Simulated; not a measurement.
# Mo2Cu4O8, r2SCAN: a self-consistent calculation at fixed positions

Program: an electronic-structure code (development build), plane waves with its own PAW datasets. The cell is a known structure type with other elements put in, at an estimated volume. It was generated, and needn't be a real material.

## Input

Lengths are in Å, energies in eV and positions fractional. Keys for the starting density, mixing and convergence are left out.

```yaml
crystal:
  lattice:
    - [0.0, 4.3997442, 4.3997442]
    - [4.3997442, 0.0, 4.3997442]
    - [4.3997442, 4.3997442, 0.0]
  atoms:
    - { symbol: Mo, position: [0.0, 0.0, 0.0] }
    - { symbol: Mo, position: [0.25, 0.25, 0.25] }
    - { symbol: Cu, position: [0.625, 0.625, 0.625] }
    - { symbol: Cu, position: [0.125, 0.625, 0.625] }
    - { symbol: Cu, position: [0.625, 0.625, 0.125] }
    - { symbol: Cu, position: [0.625, 0.125, 0.625] }
    - { symbol: O, position: [0.364, 0.364, 0.364] }
    - { symbol: O, position: [0.342, 0.886, 0.886] }
    - { symbol: O, position: [0.364, 0.364, 0.908] }
    - { symbol: O, position: [0.886, 0.342, 0.886] }
    - { symbol: O, position: [0.908, 0.364, 0.364] }
    - { symbol: O, position: [0.886, 0.886, 0.886] }
    - { symbol: O, position: [0.364, 0.908, 0.364] }
    - { symbol: O, position: [0.886, 0.886, 0.342] }
kpoints:
  mp_grid: { grid: [4, 4, 4], shift: [0.0, 0.0, 0.0] }
magnetization:
  spin_polarized: false
scf:
  occupations: { method: fermi_dirac }
  lower_state_search: "off"
hamiltonian:
  pseudopotentials: { kind: paw }
  xc: r2scan
basis:
  ecutwfc: 500
```

## Result

- Free energy: -41005.1927 eV per cell, -2928.9423 eV per atom (its zero depends on the PAW datasets)
- Energy extrapolated to zero smearing: -41005.1921 eV per cell
- Valence electrons: 152
- k-points at the start of the run: 8
- Spin: not polarised

Electrons near each atom are the smooth valence density's integral over a sphere (radii in Å: Mo 1.40, Cu 1.40, O 0.95). The spheres may overlap, only waves up to 11 Å⁻¹ are summed, and the values aren't ionic charges.

| Atom | Electrons |
|---|---|
| Mo 1 | 14.87 |
| Mo 2 | 14.87 |
| Cu 3 | 18.27 |
| Cu 4 | 18.27 |
| Cu 5 | 18.27 |
| Cu 6 | 18.27 |
| O 7 | 5.79 |
| O 8 | 5.79 |
| O 9 | 5.79 |
| O 10 | 5.79 |
| O 11 | 5.79 |
| O 12 | 5.79 |
| O 13 | 5.79 |
| O 14 | 5.79 |

Long-wave Fourier components of the smooth valence density, as its integral over the cell times exp(-iG·r), in electrons:

| h k l | d, Å | Re | Im |
|---|---|---|---|
| 0 0 1 | 5.080 | -10.2 | 10.2 |
| 0 1 0 | 5.080 | -10.2 | 10.2 |
| 1 0 0 | 5.080 | -10.2 | 10.2 |
| 1 1 1 | 5.080 | -10.2 | -10.2 |
| 0 1 -1 | 3.111 | 16.2 | 0.00 |
| 1 0 -1 | 3.111 | 16.2 | 0.00 |
| 1 1 2 | 3.111 | 16.2 | 0.00 |
| 1 -1 0 | 3.111 | 16.2 | 0.00 |
| 1 2 1 | 3.111 | 16.2 | 0.00 |
| 2 1 1 | 3.111 | 16.2 | 0.00 |
| 0 1 2 | 2.653 | 27.0 | 27.0 |
| 0 2 1 | 2.653 | 27.0 | 27.0 |
| 1 0 2 | 2.653 | 27.0 | 27.0 |
| 1 1 -1 | 2.653 | 27.0 | -27.0 |

This state isn't known to be the ground state.
